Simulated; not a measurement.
# TiO, r2SCAN: a self-consistent calculation at fixed positions

Program: an electronic-structure code (development build), plane waves with its own PAW datasets. The cell is a known structure type with other elements put in, at an estimated volume. It was generated, and needn't be a real material.

## Input

Lengths are in Å, energies in eV and positions fractional. Keys for the starting density, mixing and convergence are left out.

```yaml
crystal:
  lattice:
    - [0.0, 2.24078396, 2.24078396]
    - [2.24078396, 0.0, 2.24078396]
    - [2.24078396, 2.24078396, 0.0]
  atoms:
    - { symbol: Ti, position: [0.0, 0.0, 0.0], spin: 2.0 }
    - { symbol: O, position: [0.5, 0.5, 0.5] }
kpoints:
  mp_grid: { grid: [7, 7, 7], shift: [0.0, 0.0, 0.0] }
magnetization:
  spin_polarized: true
scf:
  occupations: { method: fermi_dirac }
hamiltonian:
  pseudopotentials: { kind: paw }
  xc: r2scan
basis:
  ecutwfc: 500
```

## Result

- Free energy: -3075.0879 eV per cell, -1537.5440 eV per atom (its zero depends on the PAW datasets)
- Energy extrapolated to zero smearing: -3075.0701 eV per cell
- Valence electrons: 18
- k-points at the start of the run: 20
- Spin: collinear, with every site's spin moment under 0.01 μB

Electrons near each atom are the smooth valence density's integral over a sphere (radii in Å: Ti 1.40, O 0.95). The spheres may overlap, only waves up to 11 Å⁻¹ are summed, and the values aren't ionic charges.

| Atom | Electrons |
|---|---|
| Ti 1 | 10.95 |
| O 2 | 5.72 |

Long-wave Fourier components of the smooth valence density, as its integral over the cell times exp(-iG·r), in electrons:

| h k l | d, Å | Re | Im |
|---|---|---|---|
| 0 0 1 | 2.587 | 2.43 | 0.00 |
| 0 1 0 | 2.587 | 2.43 | 0.00 |
| 1 0 0 | 2.587 | 2.43 | 0.00 |
| 1 1 1 | 2.587 | 2.43 | 0.00 |
| 0 1 1 | 2.241 | 9.04 | 0.00 |
| 1 0 1 | 2.241 | 9.04 | 0.00 |
| 1 1 0 | 2.241 | 9.04 | 0.00 |
| 0 1 -1 | 1.585 | 5.39 | 0.00 |
| 1 0 -1 | 1.585 | 5.39 | 0.00 |
| 1 1 2 | 1.585 | 5.39 | 0.00 |
| 1 -1 0 | 1.585 | 5.39 | 0.00 |
| 1 2 1 | 1.585 | 5.39 | 0.00 |
| 2 1 1 | 1.585 | 5.39 | 0.00 |
| 0 1 2 | 1.351 | 0.97 | 0.00 |

This state isn't known to be the ground state.
